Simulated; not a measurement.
# BiAgCs2Br6, r2SCAN: a self-consistent calculation at fixed positions

Program: an electronic-structure code (development build), plane waves with its own PAW datasets. The cell is disordered. It was generated, and needn't be a real material.

## Input

Lengths are in Å, energies in eV and positions fractional. Keys for the starting density, mixing and convergence are left out.

```yaml
crystal:
  lattice:
    - [8.059157, -0.437196, 0.544557]
    - [-0.032001, 7.132509, -1.483505]
    - [-0.377679, -0.296648, 6.388008]
  atoms:
    - { symbol: Bi, position: [0.03845, 0.980257, 0.378766] }
    - { symbol: Ag, position: [0.77639, 0.785491, 0.67357] }
    - { symbol: Cs, position: [0.239791, 0.768477, 0.794042] }
    - { symbol: Cs, position: [0.539666, 0.289395, 0.791634] }
    - { symbol: Br, position: [0.27612, 0.529697, 0.226317] }
    - { symbol: Br, position: [0.734255, 0.732228, 0.122229] }
    - { symbol: Br, position: [0.523138, 0.037897, 0.220664] }
    - { symbol: Br, position: [0.971711, 0.346837, 0.690485] }
    - { symbol: Br, position: [0.062212, 0.206805, 0.042759] }
    - { symbol: Br, position: [0.855358, 0.45497, 0.313288] }
kpoints:
  mp_grid: { grid: [3, 3, 3], shift: [0.0, 0.5, 0.0] }
magnetization:
  spin_polarized: false
scf:
  occupations: { method: fermi_dirac }
  lower_state_search: "off"
hamiltonian:
  pseudopotentials: { kind: paw }
  xc: r2scan
basis:
  ecutwfc: 500
```

## Result

- Free energy: -48148.3757 eV per cell, -4814.8376 eV per atom (its zero depends on the PAW datasets)
- Energy extrapolated to zero smearing: -48148.2837 eV per cell
- Valence electrons: 94
- k-points at the start of the run: 14
- Spin: not polarised

Electrons near each atom are the smooth valence density's integral over a sphere (radii in Å: Bi 1.40, Ag 1.40, Cs 1.40, Br 1.40). The spheres may overlap, only waves up to 11 Å⁻¹ are summed, and the values aren't ionic charges.

| Atom | Electrons |
|---|---|
| Bi 1 | 12.54 |
| Ag 2 | 17.79 |
| Cs 3 | 6.68 |
| Cs 4 | 6.68 |
| Br 5 | 6.06 |
| Br 6 | 5.97 |
| Br 7 | 6.03 |
| Br 8 | 6.02 |
| Br 9 | 6.02 |
| Br 10 | 6.00 |

Long-wave Fourier components of the smooth valence density, as its integral over the cell times exp(-iG·r), in electrons:

| h k l | d, Å | Re | Im |
|---|---|---|---|
| 1 0 0 | 8.069 | 17.0 | 13.3 |
| 0 1 0 | 7.040 | 7.44 | 12.0 |
| 0 0 1 | 6.205 | -6.08 | 2.13 |
| 1 -1 0 | 5.500 | 16.4 | -0.80 |
| 0 1 -1 | 5.361 | 2.60 | -3.93 |
| 1 1 0 | 5.128 | -7.69 | 0.94 |
| 1 0 -1 | 4.936 | -0.07 | -4.15 |
| 1 0 1 | 4.903 | -20.8 | -10.5 |
| 1 -1 1 | 4.567 | -5.64 | 7.97 |
| 1 1 -1 | 4.370 | 4.10 | 5.16 |
| 0 1 1 | 4.170 | -13.8 | -9.85 |
| 2 0 0 | 4.034 | -3.99 | -0.54 |
| 1 -1 -1 | 3.777 | -8.96 | 0.55 |
| 1 1 1 | 3.636 | -6.83 | -9.18 |

This state isn't known to be the ground state.
